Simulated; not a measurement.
# Pt4O8, a composed functional: a self-consistent calculation at fixed positions

Program: an electronic-structure code (development build), plane waves with its own PAW datasets. The cell is a known structure type with other elements put in, at an estimated volume. It was generated, and needn't be a real material.

## Input

Lengths are in Å, energies in eV and positions fractional. Keys for the starting density, mixing and convergence are left out.

```yaml
crystal:
  lattice:
    - [4.815829, 0.0, 0.0]
    - [0.0, 4.815829, 0.0]
    - [0.0, 0.0, 4.815829]
  atoms:
    - { symbol: Pt, position: [0.0, 0.0, 0.0] }
    - { symbol: Pt, position: [0.5, 0.0, 0.5] }
    - { symbol: Pt, position: [0.5, 0.5, 0.0] }
    - { symbol: Pt, position: [0.0, 0.5, 0.5] }
    - { symbol: O, position: [0.38, 0.38, 0.38] }
    - { symbol: O, position: [0.12, 0.62, 0.88] }
    - { symbol: O, position: [0.88, 0.12, 0.62] }
    - { symbol: O, position: [0.62, 0.88, 0.12] }
    - { symbol: O, position: [0.62, 0.62, 0.62] }
    - { symbol: O, position: [0.88, 0.38, 0.12] }
    - { symbol: O, position: [0.12, 0.88, 0.38] }
    - { symbol: O, position: [0.38, 0.12, 0.88] }
kpoints:
  mp_grid: { grid: [4, 4, 4], shift: [0.0, 0.0, 0.0] }
magnetization:
  spin_polarized: false
scf:
  occupations: { method: fermi_dirac }
  lower_state_search: "off"
hamiltonian:
  pseudopotentials: { kind: paw }
  xc:
    exchange: { pbe: { weight: 1.0, kappa: 0.738, mu: 0.1031 } }
    correlation: { pbe: { weight: 1.0, beta: 0.064 } }
basis:
  ecutwfc: 420
```

## Result

- Free energy: -53787.3097 eV per cell, -4482.2758 eV per atom (its zero depends on the PAW datasets)
- Energy extrapolated to zero smearing: -53787.2464 eV per cell
- Valence electrons: 120
- k-points at the start of the run: 11
- Spin: not polarised

Electrons near each atom are the smooth valence density's integral over a sphere (radii in Å: Pt 1.40, O 0.95). The spheres may overlap, only waves up to 11 Å⁻¹ are summed, and the values aren't ionic charges.

| Atom | Electrons |
|---|---|
| Pt 1 | 17.59 |
| Pt 2 | 17.59 |
| Pt 3 | 17.59 |
| Pt 4 | 17.59 |
| O 5 | 5.71 |
| O 6 | 5.71 |
| O 7 | 5.71 |
| O 8 | 5.71 |
| O 9 | 5.71 |
| O 10 | 5.71 |
| O 11 | 5.71 |
| O 12 | 5.71 |

Long-wave Fourier components of the smooth valence density, as the integral over the cell of the density times exp(-iG·r), in electrons:

| h k l | d, Å | Re | Im |
|---|---|---|---|
| 1 1 1 | 2.780 | 26.7 | 0.00 |
| 1 1 -1 | 2.780 | 26.7 | 0.00 |
| 1 -1 1 | 2.780 | 26.7 | 0.00 |
| 1 -1 -1 | 2.780 | 26.7 | 0.00 |
| 0 0 2 | 2.408 | 35.6 | 0.00 |
| 0 2 0 | 2.408 | 35.6 | 0.00 |
| 2 0 0 | 2.408 | 35.6 | 0.00 |
| 0 2 1 | 2.154 | 17.6 | 0.00 |
| 0 2 -1 | 2.154 | -17.6 | 0.00 |
| 1 0 2 | 2.154 | 17.6 | 0.00 |
| 1 0 -2 | 2.154 | -17.6 | 0.00 |
| 2 1 0 | 2.154 | 17.6 | 0.00 |
| 2 -1 0 | 2.154 | -17.6 | 0.00 |
| 1 1 2 | 1.966 | -11.5 | 0.00 |

This state isn't known to be the ground state.
